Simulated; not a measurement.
# B2Ba2, r2SCAN: a self-consistent calculation at fixed positions

Program: an electronic-structure code (development build), plane waves with its own PAW datasets. The cell is a known structure type with other elements put in, then strained and with its atoms displaced. It was generated, and needn't be a real material.

## Input

Lengths are in Å, energies in eV and positions fractional. Keys for the starting density, mixing and convergence are left out.

```yaml
crystal:
  lattice:
    - [4.608787, 0.008595, -0.126693]
    - [2.294163, -5.320667, -0.122187]
    - [0.102844, -0.040125, -3.868711]
  atoms:
    - { symbol: B, position: [0.548818, 0.874819, 0.279463] }
    - { symbol: B, position: [0.42471, 0.145312, 0.70697] }
    - { symbol: Ba, position: [0.888213, 0.274163, 0.239008] }
    - { symbol: Ba, position: [0.16111, 0.69263, 0.745124] }
kpoints:
  mp_grid: { grid: [4, 4, 5], shift: [0.0, 0.0, 0.0] }
magnetization:
  spin_polarized: false
scf:
  occupations: { method: tetrahedron }
  lower_state_search: "off"
hamiltonian:
  pseudopotentials: { kind: paw }
  xc: r2scan
basis:
  ecutwfc: 500
```

## Result

- Free energy: -12238.9020 eV per cell, -3059.7255 eV per atom (its zero depends on the PAW datasets)
- Valence electrons: 26
- k-points at the start of the run: 42
- Spin: not polarised

Electrons near each atom are the smooth valence density's integral over a sphere (radii in Å: B 1.15, Ba 1.40). The spheres may overlap, only waves up to 11 Å⁻¹ are summed, and the values aren't ionic charges.

| Atom | Electrons |
|---|---|
| B 1 | 2.32 |
| B 2 | 2.35 |
| Ba 3 | 7.47 |
| Ba 4 | 7.46 |

Long-wave Fourier components of the smooth valence density, as its integral over the cell times exp(-iG·r), in electrons:

| h k l | d, Å | Re | Im |
|---|---|---|---|
| 0 1 0 | 5.324 | -0.15 | -0.57 |
| 1 0 0 | 4.233 | 3.25 | -1.48 |
| 1 1 0 | 4.219 | 2.44 | -0.40 |
| 0 0 1 | 3.864 | -0.69 | -0.04 |
| 0 1 1 | 3.160 | -5.40 | -1.15 |
| 0 1 -1 | 3.095 | 4.31 | 0.66 |
| 1 1 1 | 2.936 | -6.06 | -0.07 |
| 1 0 1 | 2.914 | 6.55 | -0.31 |
| 1 -1 0 | 2.817 | -5.82 | 1.25 |
| 1 2 0 | 2.805 | -6.02 | -0.28 |
| 1 0 -1 | 2.797 | -4.84 | 0.87 |
| 1 1 -1 | 2.770 | 6.43 | -0.50 |
| 0 2 0 | 2.662 | -5.10 | -0.87 |
| 1 2 1 | 2.326 | -2.38 | -0.13 |

This state isn't known to be the ground state.
